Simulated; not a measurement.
# Co2F4, PBE +U: a self-consistent calculation at fixed positions

Program: an electronic-structure code (development build), plane waves with its own PAW datasets. The cell is a known structure type with other elements put in, at an estimated volume. It was generated, and needn't be a real material.

## Input

Lengths are in Å, energies in eV and positions fractional. Keys for the starting density, mixing and convergence are left out.

```yaml
crystal:
  lattice:
    - [4.79346133, 0.0, 0.0]
    - [0.0, 4.79346133, 0.0]
    - [0.0, 0.0, 3.15098984]
  atoms:
    - { symbol: Co, position: [0.0, 0.0, 0.0], spin: 3.0 }
    - { symbol: Co, position: [0.5, 0.5, 0.5], spin: -3.0 }
    - { symbol: F, position: [0.304, 0.304, 0.0] }
    - { symbol: F, position: [0.696, 0.696, 0.0] }
    - { symbol: F, position: [0.804, 0.196, 0.5] }
    - { symbol: F, position: [0.196, 0.804, 0.5] }
kpoints:
  mp_grid: { grid: [4, 4, 6], shift: [0.5, 0.5, 0.5] }
magnetization:
  spin_polarized: true
scf:
  occupations: { method: fermi_dirac, width: 0.0117 }
hamiltonian:
  pseudopotentials: { kind: paw }
  xc: pbe
  hubbard:
    projectors: all-electron-ortho-atomic
    sites: [{ species: Co, l: d, u_eff: 2.68 }]
basis:
  ecutwfc: 420
```

## Result

- Free energy: -13484.2658 eV per cell, -2247.3776 eV per atom (its zero depends on the PAW datasets)
- Energy extrapolated to zero smearing: -13484.2658 eV per cell
- Valence electrons: 62
- k-points at the start of the run: 18
- Spin: collinear
- Total spin moment of the cell: about 0.0 μB

Electrons near each atom are the smooth valence density's integral over a sphere (radii in Å: Co 1.39, F 0.96). The spheres may overlap, only waves up to 11 Å⁻¹ are summed, and the values aren't ionic charges. The spin moments are the program's own, from other spheres that don't overlap.

| Atom | Electrons | Spin moment, μB |
|---|---|---|
| Co 1 | 16.32 | 2.60 |
| Co 2 | 16.32 | -2.60 |
| F 3 | 6.75 | -0.03 |
| F 4 | 6.75 | -0.03 |
| F 5 | 6.75 | 0.03 |
| F 6 | 6.75 | 0.03 |

Long-wave Fourier components of the smooth valence density, as its integral over the cell times exp(-iG·r), in electrons:

| h k l | d, Å | Re | Im |
|---|---|---|---|
| 1 1 0 | 3.389 | 28.7 | 0.00 |
| 1 -1 0 | 3.389 | 28.7 | 0.00 |
| 0 1 1 | 2.633 | 16.4 | 0.00 |
| 0 1 -1 | 2.633 | 16.4 | 0.00 |
| 1 0 1 | 2.633 | 16.4 | 0.00 |
| 1 0 -1 | 2.633 | 16.4 | 0.00 |
| 0 2 0 | 2.397 | 7.29 | 0.00 |
| 2 0 0 | 2.397 | 7.29 | 0.00 |
| 1 1 1 | 2.308 | -16.3 | 0.00 |
| 1 1 -1 | 2.308 | -16.3 | 0.00 |
| 1 -1 1 | 2.308 | 16.3 | 0.00 |
| 1 -1 -1 | 2.308 | 16.3 | 0.00 |
| 1 2 0 | 2.144 | 10.2 | 0.00 |
| 1 -2 0 | 2.144 | -10.2 | 0.00 |

This state isn't known to be the ground state.
